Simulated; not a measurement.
# FeSnB2O6, r2SCAN: a self-consistent calculation at fixed positions

Program: an electronic-structure code (development build), plane waves with its own PAW datasets. The cell is a known structure type with other elements put in, then strained and with its atoms displaced. It was generated, and needn't be a real material.

## Input

Lengths are in Å, energies in eV and positions fractional. Keys for the starting density, mixing and convergence are left out.

```yaml
crystal:
  lattice:
    - [4.411174, 0.015736, 0.097069]
    - [-2.191959, 4.04201, -0.023335]
    - [0.095009, -2.668711, 5.257645]
  atoms:
    - { symbol: Fe, position: [0.006311, 0.998425, 0.997501] }
    - { symbol: Sn, position: [0.50536, 0.001364, 0.504651] }
    - { symbol: B, position: [0.237373, 0.489431, 0.731532] }
    - { symbol: B, position: [0.753684, 0.514586, 0.272368] }
    - { symbol: O, position: [0.509382, 0.471385, 0.732011] }
    - { symbol: O, position: [0.268165, 0.789176, 0.736479] }
    - { symbol: O, position: [0.958474, 0.220118, 0.734998] }
    - { symbol: O, position: [0.486875, 0.528908, 0.266448] }
    - { symbol: O, position: [0.731184, 0.208592, 0.2541] }
    - { symbol: O, position: [0.040864, 0.779723, 0.254382] }
kpoints:
  mp_grid: { grid: [5, 5, 4], shift: [0.0, 0.5, 0.5] }
magnetization:
  spin_polarized: false
scf:
  occupations: { method: gaussian, width: 0.0431 }
  lower_state_search: "off"
hamiltonian:
  pseudopotentials: { kind: paw }
  xc: r2scan
basis:
  ecutwfc: 500
```

## Result

- Free energy: -14250.4352 eV per cell, -1425.0435 eV per atom (its zero depends on the PAW datasets)
- Energy extrapolated to zero smearing: -14250.4352 eV per cell
- Valence electrons: 72
- k-points at the start of the run: 50
- Spin: not polarised

Electrons near each atom are the smooth valence density's integral over a sphere (radii in Å: Fe 1.40, Sn 1.40, B 1.15, O 0.95). The spheres may overlap, only waves up to 11 Å⁻¹ are summed, and the values aren't ionic charges.

| Atom | Electrons |
|---|---|
| Fe 1 | 15.25 |
| Sn 2 | 12.85 |
| B 3 | 6.83 |
| B 4 | 6.72 |
| O 5 | 6.09 |
| O 6 | 6.05 |
| O 7 | 6.06 |
| O 8 | 6.12 |
| O 9 | 6.00 |
| O 10 | 5.99 |

Long-wave Fourier components of the smooth valence density, as its integral over the cell times exp(-iG·r), in electrons:

| h k l | d, Å | Re | Im |
|---|---|---|---|
| 0 0 1 | 5.271 | -0.12 | 0.47 |
| 0 1 -1 | 3.912 | 2.17 | -0.14 |
| 1 0 0 | 3.808 | 1.84 | -0.28 |
| 1 -1 0 | 3.725 | 2.33 | -0.22 |
| 0 1 0 | 3.622 | 13.1 | 0.10 |
| 1 -1 1 | 3.513 | 11.9 | -1.25 |
| 1 0 -1 | 3.428 | 12.2 | -0.59 |
| 1 0 1 | 2.831 | 27.0 | -0.51 |
| 0 1 -2 | 2.812 | 25.7 | 0.27 |
| 1 -1 -1 | 2.721 | 24.8 | -0.84 |
| 0 0 2 | 2.635 | -8.81 | -1.17 |
| 0 1 1 | 2.507 | 5.92 | 0.52 |
| 1 -1 2 | 2.484 | 4.99 | 0.73 |
| 1 0 -2 | 2.403 | 5.15 | -0.43 |

This state isn't known to be the ground state.
